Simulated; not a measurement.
# N6Ti2Co2, PBE +U: a self-consistent calculation at fixed positions

Program: an electronic-structure code (development build), plane waves with its own PAW datasets. The cell is a known structure type with other elements put in, then strained and with its atoms displaced. It was generated, and needn't be a real material.

## Input

Lengths are in Å, energies in eV and positions fractional. Keys for the starting density, mixing and convergence are left out.

```yaml
crystal:
  lattice:
    - [2.363518, -4.539156, 0.002815]
    - [-0.004963, 2.884648, -4.211963]
    - [5.528544, -0.007348, 0.001492]
  atoms:
    - { symbol: "N", position: [0.824169, 0.779661, 0.738244], spin: 0.0 }
    - { symbol: "N", position: [0.48857, 0.048372, 0.739547], spin: 0.0 }
    - { symbol: "N", position: [0.203303, 0.427352, 0.736834], spin: 0.0 }
    - { symbol: "N", position: [0.159525, 0.205749, 0.272549], spin: 0.0 }
    - { symbol: "N", position: [0.515142, 0.963532, 0.256377], spin: 0.0 }
    - { symbol: "N", position: [0.78303, 0.560346, 0.26132], spin: 0.0 }
    - { symbol: Ti, position: [0.72196, 0.854476, 0.426898], spin: 1.0 }
    - { symbol: Ti, position: [0.298028, 0.148384, 0.558913], spin: 1.0 }
    - { symbol: Co, position: [0.294039, 0.649338, 0.066039], spin: 3.0 }
    - { symbol: Co, position: [0.702977, 0.348681, 0.948992], spin: 3.0 }
kpoints:
  mp_grid: { grid: [5, 4, 4], shift: [0.0, 0.0, 0.0] }
magnetization:
  spin_polarized: true
scf:
  occupations: { method: fermi_dirac }
hamiltonian:
  pseudopotentials: { kind: paw }
  xc: pbe
  hubbard:
    projectors: atomic
    sites:
      - { species: Co, l: d, u_eff: 2.25 }
      - { species: Ti, l: d, u_eff: 4.75 }
    double_counting: amf
basis:
  ecutwfc: 420
```

## Result

- Free energy: -17554.1965 eV per cell, -1755.4196 eV per atom (its zero depends on the PAW datasets)
- Energy extrapolated to zero smearing: -17554.0994 eV per cell
- Valence electrons: 88
- k-points at the start of the run: 42
- Spin: collinear
- Total spin moment of the cell: about 1.8 μB

Electrons near each atom are the smooth valence density's integral over a sphere (radii in Å: N 1.02, Ti 1.40, Co 1.39). The spheres may overlap, only waves up to 11 Å⁻¹ are summed, and the values aren't ionic charges. The spin moments are the program's own, from other spheres that don't overlap.

| Atom | Electrons | Spin moment, μB |
|---|---|---|
| N 1 | 4.77 | -0.09 |
| N 2 | 4.76 | -0.10 |
| N 3 | 4.77 | -0.09 |
| N 4 | 4.88 | -0.07 |
| N 5 | 4.79 | -0.07 |
| N 6 | 4.85 | -0.06 |
| Ti 7 | 12.30 | 0.01 |
| Ti 8 | 12.24 | 0.02 |
| Co 9 | 16.54 | 1.19 |
| Co 10 | 16.70 | 1.00 |

Long-wave Fourier components of the smooth valence density, as its integral over the cell times exp(-iG·r), in electrons:

| h k l | d, Å | Re | Im |
|---|---|---|---|
| 0 0 1 | 4.673 | 8.07 | -2.04 |
| 1 -1 0 | 4.223 | -4.49 | -0.82 |
| 1 0 1 | 4.221 | -5.00 | 0.70 |
| 0 1 0 | 4.211 | -3.50 | -0.72 |
| 1 -1 1 | 3.745 | -15.6 | 0.36 |
| 1 0 0 | 3.741 | -13.6 | 0.57 |
| 0 1 1 | 3.736 | -13.2 | 0.19 |
| 1 0 2 | 2.749 | -30.2 | 1.40 |
| 1 -1 -1 | 2.748 | -30.4 | 0.04 |
| 0 1 -1 | 2.744 | -29.8 | 0.08 |
| 2 -1 1 | 2.559 | 27.2 | -1.99 |
| 1 -2 0 | 2.553 | 27.0 | -0.77 |
| 1 1 1 | 2.550 | 26.7 | -1.59 |
| 1 -1 2 | 2.369 | -0.67 | 0.42 |

This state isn't known to be the ground state.
